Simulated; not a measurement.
# ScZn4Re8, a composed functional: a self-consistent calculation at fixed positions

Program: an electronic-structure code (development build), plane waves with its own PAW datasets. The cell is a known structure type with other elements put in, at an estimated volume. It was generated, and needn't be a real material.

## Input

Lengths are in Å, energies in eV and positions fractional. Keys for the starting density, mixing and convergence are left out.

```yaml
crystal:
  lattice:
    - [0.0, 0.0, 5.108056]
    - [4.425825, -4.425825, 2.554028]
    - [4.425825, 4.425825, -2.554028]
  atoms:
    - { symbol: Sc, position: [0.0, 0.0, 0.0] }
    - { symbol: Zn, position: [0.5, 0.0, 0.5] }
    - { symbol: Zn, position: [0.5, 0.5, 0.0] }
    - { symbol: Zn, position: [0.0, 0.0, 0.5] }
    - { symbol: Zn, position: [0.0, 0.5, 0.0] }
    - { symbol: Re, position: [0.5, 0.781, 0.781] }
    - { symbol: Re, position: [0.281, 0.219, 0.781] }
    - { symbol: Re, position: [0.5, 0.219, 0.219] }
    - { symbol: Re, position: [0.719, 0.781, 0.219] }
    - { symbol: Re, position: [0.0, 0.3378, 0.3378] }
    - { symbol: Re, position: [0.3378, 0.6622, 0.3378] }
    - { symbol: Re, position: [0.0, 0.6622, 0.6622] }
    - { symbol: Re, position: [0.6622, 0.3378, 0.6622] }
kpoints:
  mp_grid: { grid: [4, 3, 3], shift: [0.0, 0.0, 0.0] }
magnetization:
  spin_polarized: false
scf:
  occupations: { method: fermi_dirac, width: 0.0908 }
  lower_state_search: "off"
hamiltonian:
  pseudopotentials: { kind: paw }
  xc: { exchange: r2scan, correlation: pbesol }
basis:
  ecutwfc: 500
```

## Result

- Free energy: -102610.1759 eV per cell, -7893.0905 eV per atom (its zero depends on the PAW datasets)
- Energy extrapolated to zero smearing: -102610.0594 eV per cell
- Valence electrons: 179
- k-points at the start of the run: 14
- Spin: not polarised

Electrons near each atom are the smooth valence density's integral over a sphere (radii in Å: Sc 1.40, Zn 1.40, Re 1.40). The spheres may overlap, only waves up to 11 Å⁻¹ are summed, and the values aren't ionic charges.

| Atom | Electrons |
|---|---|
| Sc 1 | 9.48 |
| Zn 2 | 12.06 |
| Zn 3 | 12.06 |
| Zn 4 | 12.06 |
| Zn 5 | 12.06 |
| Re 6 | 13.79 |
| Re 7 | 13.79 |
| Re 8 | 13.79 |
| Re 9 | 13.79 |
| Re 10 | 13.60 |
| Re 11 | 13.60 |
| Re 12 | 13.60 |
| Re 13 | 13.60 |

Long-wave Fourier components of the smooth valence density, as its integral over the cell times exp(-iG·r), in electrons:

| h k l | d, Å | Re | Im |
|---|---|---|---|
| 0 0 1 | 6.259 | -7.62 | 0.00 |
| 0 1 0 | 6.259 | -7.62 | 0.00 |
| 0 1 1 | 4.426 | -17.8 | 0.00 |
| 0 1 -1 | 4.426 | -17.8 | 0.00 |
| 1 0 0 | 4.424 | -7.86 | 0.00 |
| 1 0 -1 | 4.424 | -7.87 | 0.00 |
| 1 1 0 | 4.424 | -7.87 | 0.00 |
| 1 1 -1 | 4.424 | -7.87 | 0.00 |
| 0 0 2 | 3.130 | -6.32 | 0.00 |
| 0 2 0 | 3.130 | -6.32 | 0.00 |
| 1 0 1 | 3.129 | 2.33 | 0.00 |
| 1 0 -2 | 3.129 | 2.33 | 0.00 |
| 1 1 1 | 3.129 | 2.33 | 0.00 |
| 1 1 -2 | 3.129 | 2.33 | 0.00 |

This state isn't known to be the ground state.
